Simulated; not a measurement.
# Cr2O8Pb2, r2SCAN: a self-consistent calculation at fixed positions

Program: an electronic-structure code (development build), plane waves with its own PAW datasets. The cell is a known structure type with other elements put in, at an estimated volume. It was generated, and needn't be a real material.

## Input

Lengths are in Å, energies in eV and positions fractional. Keys for the starting density, mixing and convergence are left out.

```yaml
crystal:
  lattice:
    - [3.0776, 4.536807, 0.0]
    - [3.0776, -4.536807, 0.0]
    - [0.0, 0.0, -6.607333]
  atoms:
    - { symbol: Cr, position: [0.0, 0.0, 0.0] }
    - { symbol: Cr, position: [0.0, 0.0, 0.5] }
    - { symbol: O, position: [0.241, 0.759, 0.974] }
    - { symbol: O, position: [0.759, 0.241, 0.474] }
    - { symbol: O, position: [0.759, 0.241, 0.026] }
    - { symbol: O, position: [0.241, 0.759, 0.526] }
    - { symbol: O, position: [0.726, 0.776, 0.75] }
    - { symbol: O, position: [0.274, 0.224, 0.25] }
    - { symbol: O, position: [0.776, 0.726, 0.25] }
    - { symbol: O, position: [0.224, 0.274, 0.75] }
    - { symbol: Pb, position: [0.355, 0.645, 0.75] }
    - { symbol: Pb, position: [0.645, 0.355, 0.25] }
kpoints:
  mp_grid: { grid: [4, 4, 3], shift: [0.0, 0.0, 0.0] }
magnetization:
  spin_polarized: false
scf:
  occupations: { method: tetrahedron }
  lower_state_search: "off"
hamiltonian:
  pseudopotentials: { kind: paw }
  xc: r2scan
total_charge: 1
basis:
  ecutwfc: 500
```

## Result

- Free energy: -35139.8907 eV per cell, -2928.3242 eV per atom (its zero depends on the PAW datasets)
- Valence electrons: 103
- k-points at the start of the run: 14
- Spin: not polarised

Electrons near each atom are the smooth valence density's integral over a sphere (radii in Å: Cr 1.40, O 0.95, Pb 1.40). The spheres may overlap, only waves up to 11 Å⁻¹ are summed, and the values aren't ionic charges.

| Atom | Electrons |
|---|---|
| Cr 1 | 12.59 |
| Cr 2 | 12.59 |
| O 3 | 5.66 |
| O 4 | 5.66 |
| O 5 | 5.66 |
| O 6 | 5.66 |
| O 7 | 5.64 |
| O 8 | 5.64 |
| O 9 | 5.64 |
| O 10 | 5.64 |
| Pb 11 | 13.38 |
| Pb 12 | 13.38 |

Long-wave Fourier components of the smooth valence density, as its integral over the cell times exp(-iG·r), in electrons:

| h k l | d, Å | Re | Im |
|---|---|---|---|
| 0 1 0 | 5.094 | 11.5 | 0.00 |
| 1 0 0 | 5.094 | 11.5 | 0.00 |
| 1 -1 0 | 4.537 | 16.1 | 0.00 |
| 0 1 1 | 4.034 | -18.0 | 0.00 |
| 0 1 -1 | 4.034 | 18.0 | 0.00 |
| 1 0 1 | 4.034 | 18.0 | 0.00 |
| 1 0 -1 | 4.034 | -18.0 | 0.00 |
| 1 -1 1 | 3.740 | -22.8 | 0.00 |
| 1 -1 -1 | 3.740 | 22.8 | 0.00 |
| 0 0 2 | 3.304 | 1.93 | 0.00 |
| 1 1 0 | 3.078 | 33.4 | 0.00 |
| 0 1 2 | 2.772 | 26.5 | 0.00 |
| 0 1 -2 | 2.772 | 26.5 | 0.00 |
| 1 0 2 | 2.772 | 26.5 | 0.00 |

This state isn't known to be the ground state.
